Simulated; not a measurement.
# Ho2C4, PBE +U: a self-consistent calculation at fixed positions

Program: an electronic-structure code (development build), plane waves with its own PAW datasets. The cell matches entry 1528325 of the Crystallography Open Database, at 1.001 times its volume per atom.

## Input

Lengths are in Å, energies in eV and positions fractional. Keys for the starting density, mixing and convergence are left out.

```yaml
crystal:
  lattice:
    - [0.0, 3.63463605, 0.0]
    - [1.81731803, -1.81731803, 3.06738071]
    - [-3.63463605, 0.0, 6.13476143]
  atoms:
    - { symbol: Ho, position: [0.0, 0.0, 0.0], spin: 4.0 }
    - { symbol: Ho, position: [0.5, 0.0, 0.5], spin: -4.0 }
    - { symbol: C, position: [0.19785, 0.3957, 0.19785] }
    - { symbol: C, position: [0.69785, 0.3957, 0.69785] }
    - { symbol: C, position: [0.30215, 0.6043, 0.30215] }
    - { symbol: C, position: [0.80215, 0.6043, 0.80215] }
kpoints:
  mp_grid: { grid: [6, 6, 3], shift: [0.0, 0.0, 0.5] }
magnetization:
  spin_polarized: true
scf:
  occupations: { method: fermi_dirac }
hamiltonian:
  pseudopotentials: { kind: paw }
  xc: pbe
  hubbard:
    projectors: all-electron-ortho-atomic
    sites: [{ species: Ho, l: f, u_eff: 6.09 }]
basis:
  ecutwfc: 420
```

## Result

- Free energy: -23642.0453 eV per cell, -3940.3409 eV per atom (its zero depends on the PAW datasets)
- Energy extrapolated to zero smearing: -23642.0123 eV per cell
- Valence electrons: 58
- k-points at the start of the run: 56 (the crystal's symmetry wasn't imposed)
- Spin: collinear
- Total spin moment of the cell: about 0.0 μB

Electrons near each atom are the smooth valence density's integral over a sphere (radii in Å: Ho 1.40, C 1.06). The spheres may overlap, only waves up to 11 Å⁻¹ are summed, and the values aren't ionic charges. The spin moments are the program's own, from other spheres that don't overlap.

| Atom | Electrons | Spin moment, μB |
|---|---|---|
| Ho 1 | 18.85 | 3.97 |
| Ho 2 | 18.85 | -3.97 |
| C 3 | 4.29 | -0.01 |
| C 4 | 4.29 | 0.01 |
| C 5 | 4.29 | 0.01 |
| C 6 | 4.29 | -0.01 |

Long-wave Fourier components of the smooth valence density, as its integral over the cell times exp(-iG·r), in electrons:

| h k l | d, Å | Re | Im |
|---|---|---|---|
| 0 0 2 | 3.127 | 19.7 | 0.00 |
| 0 1 0 | 3.127 | 19.7 | 0.00 |
| 1 -1 -1 | 3.127 | 19.8 | 0.00 |
| 1 0 1 | 3.127 | 19.8 | 0.00 |
| 0 1 2 | 3.067 | 29.2 | 0.00 |
| 1 -1 1 | 2.570 | 31.9 | 0.00 |
| 1 0 -1 | 2.570 | 31.9 | 0.00 |
| 1 -2 -1 | 1.970 | 19.4 | 0.00 |
| 1 0 3 | 1.970 | 19.4 | 0.00 |
| 1 -1 -3 | 1.970 | 19.4 | 0.00 |
| 1 1 1 | 1.970 | 19.4 | 0.00 |
| 0 1 -2 | 1.817 | 20.2 | 0.00 |
| 2 -1 0 | 1.817 | 20.2 | 0.00 |
| 0 1 4 | 1.782 | 17.0 | 0.00 |

This state isn't known to be the ground state. An open f shell has many self-consistent states, and a run often ends in a higher one.
